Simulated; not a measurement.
# Ba2FeMoO6, r2SCAN +U: a self-consistent calculation at fixed positions

Program: an electronic-structure code (development build), plane waves with its own PAW datasets. The cell is strained, with displaced atoms. It was generated, and needn't be a real material.

## Input

Lengths are in Å, energies in eV and positions fractional. Keys for the starting density, mixing and convergence are left out.

```yaml
crystal:
  lattice:
    - [0.056333, 4.008872, 4.271625]
    - [4.064806, 0.111517, 4.216441]
    - [4.102985, 3.991868, 0.073338]
  atoms:
    - { symbol: Ba, position: [0.243551, 0.253097, 0.247554] }
    - { symbol: Ba, position: [0.751478, 0.747746, 0.753155] }
    - { symbol: Fe, position: [0.501221, 0.499518, 0.507416] }
    - { symbol: Mo, position: [0.00129, 0.007247, 0.99076] }
    - { symbol: O, position: [0.754692, 0.247442, 0.241776] }
    - { symbol: O, position: [0.241348, 0.749168, 0.25328] }
    - { symbol: O, position: [0.24558, 0.742825, 0.760909] }
    - { symbol: O, position: [0.754725, 0.243932, 0.756297] }
    - { symbol: O, position: [0.241993, 0.245012, 0.755959] }
    - { symbol: O, position: [0.760598, 0.759335, 0.241264] }
kpoints:
  mp_grid: { grid: [4, 4, 4], shift: [0.5, 0.5, 0.0] }
magnetization:
  spin_polarized: true
scf:
  occupations: { method: gaussian, width: 0.0938 }
hamiltonian:
  pseudopotentials: { kind: paw }
  xc: r2scan
  hubbard:
    projectors: atomic
    sites:
      - { species: Fe, l: d, u: 7.32, j: 0.49 }
      - { species: Mo, l: d, u: 2.44, j: 0.43 }
basis:
  ecutwfc: 500
```

## Result

- Free energy: -24799.0407 eV per cell, -2479.9041 eV per atom (its zero depends on the PAW datasets)
- Energy extrapolated to zero smearing: -24799.0407 eV per cell
- Valence electrons: 86
- k-points at the start of the run: 32
- Spin: collinear
- Total spin moment of the cell: about 4.0 μB

Electrons near each atom are the smooth valence density's integral over a sphere (radii in Å: Ba 1.40, Fe 1.40, Mo 1.40, O 0.95). The spheres may overlap, only waves up to 11 Å⁻¹ are summed, and the values aren't ionic charges. The spin moments are the program's own, from other spheres that don't overlap.

| Atom | Electrons | Spin moment, μB |
|---|---|---|
| Ba 1 | 7.40 | 0.00 |
| Ba 2 | 7.39 | 0.00 |
| Fe 3 | 15.62 | 3.44 |
| Mo 4 | 13.18 | 0.03 |
| O 5 | 5.71 | 0.02 |
| O 6 | 5.73 | 0.02 |
| O 7 | 5.73 | 0.02 |
| O 8 | 5.78 | 0.02 |
| O 9 | 5.70 | 0.02 |
| O 10 | 5.69 | 0.02 |

Long-wave Fourier components of the smooth valence density, as its integral over the cell times exp(-iG·r), in electrons:

| h k l | d, Å | Re | Im |
|---|---|---|---|
| 1 1 1 | 4.788 | -2.21 | 0.72 |
| 1 0 0 | 4.697 | -1.41 | 0.01 |
| 0 0 1 | 4.675 | -1.68 | 1.16 |
| 0 1 0 | 4.613 | -2.85 | -0.46 |
| 1 1 0 | 4.206 | 22.3 | 0.18 |
| 0 1 1 | 4.055 | 22.2 | -0.76 |
| 1 0 1 | 3.942 | 22.2 | -0.27 |
| 1 2 1 | 2.925 | 15.9 | -0.78 |
| 2 1 1 | 2.922 | 16.0 | -0.28 |
| 1 0 -1 | 2.913 | 15.9 | 0.53 |
| 1 1 2 | 2.860 | 15.6 | -0.51 |
| 0 1 -1 | 2.832 | 15.3 | -0.11 |
| 1 -1 0 | 2.794 | 15.0 | 0.66 |
| 2 2 1 | 2.543 | -4.88 | 0.32 |

This state isn't known to be the ground state.
